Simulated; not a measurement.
# Ir2S2Tl, PBEsol: a self-consistent calculation at fixed positions

Program: an electronic-structure code (development build), plane waves with its own PAW datasets. The cell is a known structure type with other elements put in, at an estimated volume. It was generated, and needn't be a real material.

## Input

Lengths are in Å, energies in eV and positions fractional. Keys for the starting density, mixing and convergence are left out.

```yaml
crystal:
  lattice:
    - [0.0, 3.891366, 0.0]
    - [3.891366, 0.0, 0.0]
    - [1.945683, 1.945683, -6.552314]
  atoms:
    - { symbol: Ir, position: [0.75, 0.25, 0.5] }
    - { symbol: Ir, position: [0.25, 0.75, 0.5] }
    - { symbol: S, position: [0.36, 0.36, 0.28] }
    - { symbol: S, position: [0.64, 0.64, 0.72] }
    - { symbol: Tl, position: [0.0, 0.0, 0.0] }
kpoints:
  mp_grid: { grid: [5, 5, 3], shift: [0.5, 0.5, 0.0] }
magnetization:
  spin_polarized: false
scf:
  occupations: { method: fermi_dirac }
  lower_state_search: "off"
hamiltonian:
  pseudopotentials: { kind: paw }
  xc: pbesol
basis:
  ecutwfc: 420
```

## Result

- Free energy: -36663.1270 eV per cell, -7332.6254 eV per atom (its zero depends on the PAW datasets)
- Energy extrapolated to zero smearing: -36663.0503 eV per cell
- Valence electrons: 59
- k-points at the start of the run: 24
- Spin: not polarised

Electrons near each atom are the smooth valence density's integral over a sphere (radii in Å: Ir 1.40, S 1.32, Tl 1.40). The spheres may overlap, only waves up to 11 Å⁻¹ are summed, and the values aren't ionic charges.

| Atom | Electrons |
|---|---|
| Ir 1 | 16.13 |
| Ir 2 | 16.13 |
| S 3 | 5.49 |
| S 4 | 5.49 |
| Tl 5 | 11.15 |

Long-wave Fourier components of the smooth valence density, as its integral over the cell times exp(-iG·r), in electrons:

| h k l | d, Å | Re | Im |
|---|---|---|---|
| 0 0 1 | 6.552 | -20.8 | 0.00 |
| 0 1 0 | 3.730 | 4.01 | 0.00 |
| 0 1 1 | 3.730 | 4.01 | 0.00 |
| 1 0 0 | 3.730 | 4.01 | 0.00 |
| 1 0 1 | 3.730 | 4.01 | 0.00 |
| 0 0 2 | 3.276 | 23.6 | 0.00 |
| 0 1 2 | 2.906 | 10.8 | 0.00 |
| 0 1 -1 | 2.906 | 10.8 | 0.00 |
| 1 0 2 | 2.906 | 10.8 | 0.00 |
| 1 0 -1 | 2.906 | 10.8 | 0.00 |
| 1 1 1 | 2.752 | -7.55 | 0.00 |
| 1 -1 0 | 2.752 | -7.55 | 0.00 |
| 1 1 0 | 2.537 | 21.4 | 0.00 |
| 1 1 2 | 2.537 | 21.4 | 0.00 |

This state isn't known to be the ground state.
